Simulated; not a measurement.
# N6Lu2H6, r2SCAN: a self-consistent calculation at fixed positions

Program: an electronic-structure code (development build), plane waves with its own PAW datasets. The cell is a known structure type with other elements put in, at an estimated volume. It was generated, and needn't be a real material.

## Input

Lengths are in Å, energies in eV and positions fractional. Keys for the starting density, mixing and convergence are left out.

```yaml
crystal:
  lattice:
    - [6.215798, 0.0, 0.0]
    - [-3.107899, 5.383041, 0.0]
    - [0.0, 0.0, 3.54738]
  atoms:
    - { symbol: "N", position: [0.3946, 0.3117, 0.25] }
    - { symbol: "N", position: [0.0829, 0.3946, 0.75] }
    - { symbol: "N", position: [0.6883, 0.0829, 0.25] }
    - { symbol: "N", position: [0.6054, 0.6883, 0.75] }
    - { symbol: "N", position: [0.9171, 0.6054, 0.25] }
    - { symbol: "N", position: [0.3117, 0.9171, 0.75] }
    - { symbol: Lu, position: [0.3333, 0.6667, 0.25] }
    - { symbol: Lu, position: [0.6666, 0.3333, 0.75] }
    - { symbol: H, position: [0.2754, 0.1426, 0.25] }
    - { symbol: H, position: [0.1328, 0.2754, 0.75] }
    - { symbol: H, position: [0.8574, 0.1328, 0.25] }
    - { symbol: H, position: [0.7246, 0.8574, 0.75] }
    - { symbol: H, position: [0.8672, 0.7246, 0.25] }
    - { symbol: H, position: [0.1426, 0.8672, 0.75] }
kpoints:
  mp_grid: { grid: [4, 4, 5], shift: [0.0, 0.0, 0.5] }
magnetization:
  spin_polarized: false
scf:
  occupations: { method: gaussian, width: 0.158 }
  lower_state_search: "off"
hamiltonian:
  pseudopotentials: { kind: paw }
  xc: r2scan
basis:
  ecutwfc: 500
```

## Result

- Free energy: -31889.7163 eV per cell, -2277.8369 eV per atom (its zero depends on the PAW datasets)
- Energy extrapolated to zero smearing: -31889.6713 eV per cell
- Valence electrons: 86
- k-points at the start of the run: 30
- Spin: not polarised

Electrons near each atom are the smooth valence density's integral over a sphere (radii in Å: N 1.02, Lu 1.40, H 0.66). The spheres may overlap, only waves up to 11 Å⁻¹ are summed, and the values aren't ionic charges.

| Atom | Electrons |
|---|---|
| N 1 | 4.98 |
| N 2 | 4.98 |
| N 3 | 4.98 |
| N 4 | 4.98 |
| N 5 | 4.98 |
| N 6 | 4.98 |
| Lu 7 | 22.99 |
| Lu 8 | 22.99 |
| H 9 | 1.14 |
| H 10 | 1.14 |
| H 11 | 1.14 |
| H 12 | 1.14 |
| H 13 | 1.14 |
| H 14 | 1.14 |

Long-wave Fourier components of the smooth valence density, as its integral over the cell times exp(-iG·r), in electrons:

| h k l | d, Å | Re | Im |
|---|---|---|---|
| 0 1 0 | 5.383 | -22.6 | 0.00 |
| 1 0 0 | 5.383 | -22.6 | -0.01 |
| 1 -1 0 | 5.383 | -22.6 | -0.01 |
| 1 1 0 | 3.108 | 26.3 | 0.01 |
| 1 -2 0 | 3.108 | 26.3 | 0.01 |
| 2 -1 0 | 3.108 | 26.3 | 0.02 |
| 0 1 1 | 2.962 | 23.4 | 0.00 |
| 0 1 -1 | 2.962 | -23.4 | 0.00 |
| 1 0 1 | 2.962 | -23.4 | -0.01 |
| 1 0 -1 | 2.962 | 23.4 | 0.01 |
| 1 -1 1 | 2.962 | 23.4 | 0.01 |
| 1 -1 -1 | 2.962 | -23.4 | -0.01 |
| 0 2 0 | 2.692 | -17.2 | 0.00 |
| 2 0 0 | 2.692 | -17.2 | -0.01 |

This state isn't known to be the ground state.
